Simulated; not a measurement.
# PbTiO3, a composed functional: a self-consistent calculation at fixed positions

Program: an electronic-structure code (development build), plane waves with its own PAW datasets. The cell is strained, with displaced atoms. It was generated, and needn't be a real material.

## Input

Lengths are in Å, energies in eV and positions fractional. Keys for the starting density, mixing and convergence are left out.

```yaml
crystal:
  lattice:
    - [3.930345, -0.033962, -0.017704]
    - [-0.033962, 3.91899, -0.069274]
    - [-0.017704, -0.069274, 3.832222]
  atoms:
    - { symbol: Pb, position: [0.964751, 0.984678, 0.007933], spin: 0.0 }
    - { symbol: Ti, position: [0.517531, 0.521132, 0.483744], spin: 1.0 }
    - { symbol: O, position: [0.020179, 0.494968, 0.497874], spin: 0.0 }
    - { symbol: O, position: [0.514403, 0.974321, 0.48599], spin: 0.0 }
    - { symbol: O, position: [0.504942, 0.516398, 0.013313], spin: 0.0 }
kpoints:
  mp_grid: { grid: [3, 3, 3], shift: [0, 0, 0] }
magnetization:
  spin_polarized: true
scf:
  occupations: { method: fermi_dirac, width: 0.049 }
hamiltonian:
  pseudopotentials: { kind: paw }
  xc:
    exchange: pbe
    correlation: pbe
    exx: [{ coeff: 0.319, omega: 0.776 }, { coeff: 0.064 }]
basis:
  ecutwfc: 420
```

## Result

The hybrid ran on the mesh above. Its free energy and density were then corrected to a 5×5×5 mesh, by adding the change that a PBE run showed between the two meshes.

- Free energy: -16113.9551 eV per cell, -3222.7910 eV per atom (its zero depends on the PAW datasets)
- Valence electrons: 44
- k-points at the start of the run: 14
- Spin: collinear, with every site's spin moment under 0.01 μB

Electrons near each atom are the smooth valence density's integral over a sphere (radii in Å: Pb 1.40, Ti 1.40, O 0.95). The spheres may overlap, only waves up to 11 Å⁻¹ are summed, and the values aren't ionic charges.

| Atom | Electrons |
|---|---|
| Pb 1 | 11.81 |
| Ti 2 | 12.36 |
| O 3 | 5.75 |
| O 4 | 5.80 |
| O 5 | 5.81 |

Long-wave Fourier components of the smooth valence density, as the integral over the cell of the density times exp(-iG·r), in electrons:

| h k l | d, Å | Re | Im |
|---|---|---|---|
| 1 0 0 | 3.930 | -4.50 | 2.93 |
| 0 1 0 | 3.917 | -4.36 | 3.23 |
| 0 0 1 | 3.830 | -4.30 | -2.26 |
| 1 -1 0 | 2.799 | 9.47 | 3.12 |
| 0 1 -1 | 2.789 | 9.03 | -0.79 |
| 1 0 -1 | 2.756 | 8.74 | -0.01 |
| 1 1 0 | 2.750 | 8.62 | 0.00 |
| 1 0 1 | 2.730 | 9.03 | 2.06 |
| 0 1 1 | 2.691 | 9.13 | 0.03 |
| 1 -1 1 | 2.280 | 10.6 | -1.49 |
| 1 1 -1 | 2.268 | 10.5 | 3.17 |
| 1 -1 -1 | 2.240 | 10.0 | 0.08 |
| 1 1 1 | 2.201 | 9.84 | 1.60 |
| 2 0 0 | 1.965 | 17.1 | -0.71 |

This state isn't known to be the ground state. A hybrid can settle in a wrong state on a partly filled d or f shell, so these values are doubtful.
